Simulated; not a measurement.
# H6Cs2Be2W, r2SCAN: a self-consistent calculation at fixed positions

Program: an electronic-structure code (development build), plane waves with its own PAW datasets. The cell is a crystal's, with a point defect. It was generated, and needn't be a real material.

## Input

Lengths are in Å, energies in eV and positions fractional. Keys for the starting density, mixing and convergence are left out.

```yaml
crystal:
  lattice:
    - [5.205966, 0.007588, 0.003251]
    - [0.008837, 6.148848, 0.050103]
    - [-2.467393, 0.059385, 7.648066]
  atoms:
    - { symbol: H, position: [0.908323, 0.231969, 0.641317] }
    - { symbol: H, position: [0.085525, 0.739719, 0.375274] }
    - { symbol: Cs, position: [0.163287, 0.742337, 0.763239] }
    - { symbol: Cs, position: [0.836766, 0.227251, 0.246635] }
    - { symbol: H, position: [0.712927, 0.447947, 0.8176] }
    - { symbol: H, position: [0.300955, 0.950407, 0.153018] }
    - { symbol: H, position: [0.317294, 0.516904, 0.199839] }
    - { symbol: H, position: [0.709208, 0.02726, 0.830449] }
    - { symbol: Be, position: [0.743397, 0.269678, 0.770264] }
    - { symbol: Be, position: [0.19687, 0.756463, 0.231287] }
    - { symbol: W, position: [0.572017, 0.783594, 0.421016] }
kpoints:
  mp_grid: { grid: [4, 3, 3], shift: [0.5, 0.5, 0.0] }
magnetization:
  spin_polarized: false
scf:
  occupations: { method: gaussian, width: 0.0342 }
  lower_state_search: "off"
hamiltonian:
  pseudopotentials: { kind: paw }
  xc: r2scan
basis:
  ecutwfc: 500
```

## Result

- Free energy: -22043.1138 eV per cell, -2003.9194 eV per atom (its zero depends on the PAW datasets)
- Energy extrapolated to zero smearing: -22043.1138 eV per cell
- Valence electrons: 42
- k-points at the start of the run: 18
- Spin: not polarised

Electrons near each atom are the smooth valence density's integral over a sphere (radii in Å: H 0.66, Cs 1.40, Be 1.31, W 1.40). The spheres may overlap, only waves up to 11 Å⁻¹ are summed, and the values aren't ionic charges.

| Atom | Electrons |
|---|---|
| H 1 | 0.65 |
| H 2 | 0.64 |
| Cs 3 | 6.69 |
| Cs 4 | 6.69 |
| H 5 | 0.79 |
| H 6 | 0.62 |
| H 7 | 0.59 |
| H 8 | 0.64 |
| Be 9 | 2.15 |
| Be 10 | 2.51 |
| W 11 | 12.05 |

Long-wave Fourier components of the smooth valence density, as its integral over the cell times exp(-iG·r), in electrons:

| h k l | d, Å | Re | Im |
|---|---|---|---|
| 0 0 1 | 7.649 | -9.42 | -5.84 |
| 0 1 0 | 6.148 | 3.03 | 11.5 |
| 1 0 0 | 4.955 | -2.93 | 4.97 |
| 1 0 -1 | 4.900 | 1.61 | -8.67 |
| 0 1 1 | 4.831 | -3.32 | -10.9 |
| 0 1 -1 | 4.754 | -0.04 | -6.68 |
| 1 1 0 | 3.873 | 5.89 | -6.43 |
| 1 -1 0 | 3.844 | -8.64 | 9.32 |
| 1 -1 -1 | 3.837 | -10.5 | -6.43 |
| 1 1 -1 | 3.827 | 11.5 | 3.96 |
| 0 0 2 | 3.824 | -7.90 | 8.53 |
| 1 0 1 | 3.676 | 9.55 | 0.43 |
| 1 0 -2 | 3.610 | -3.81 | 8.27 |
| 0 1 2 | 3.272 | -7.00 | 5.50 |

This state isn't known to be the ground state.
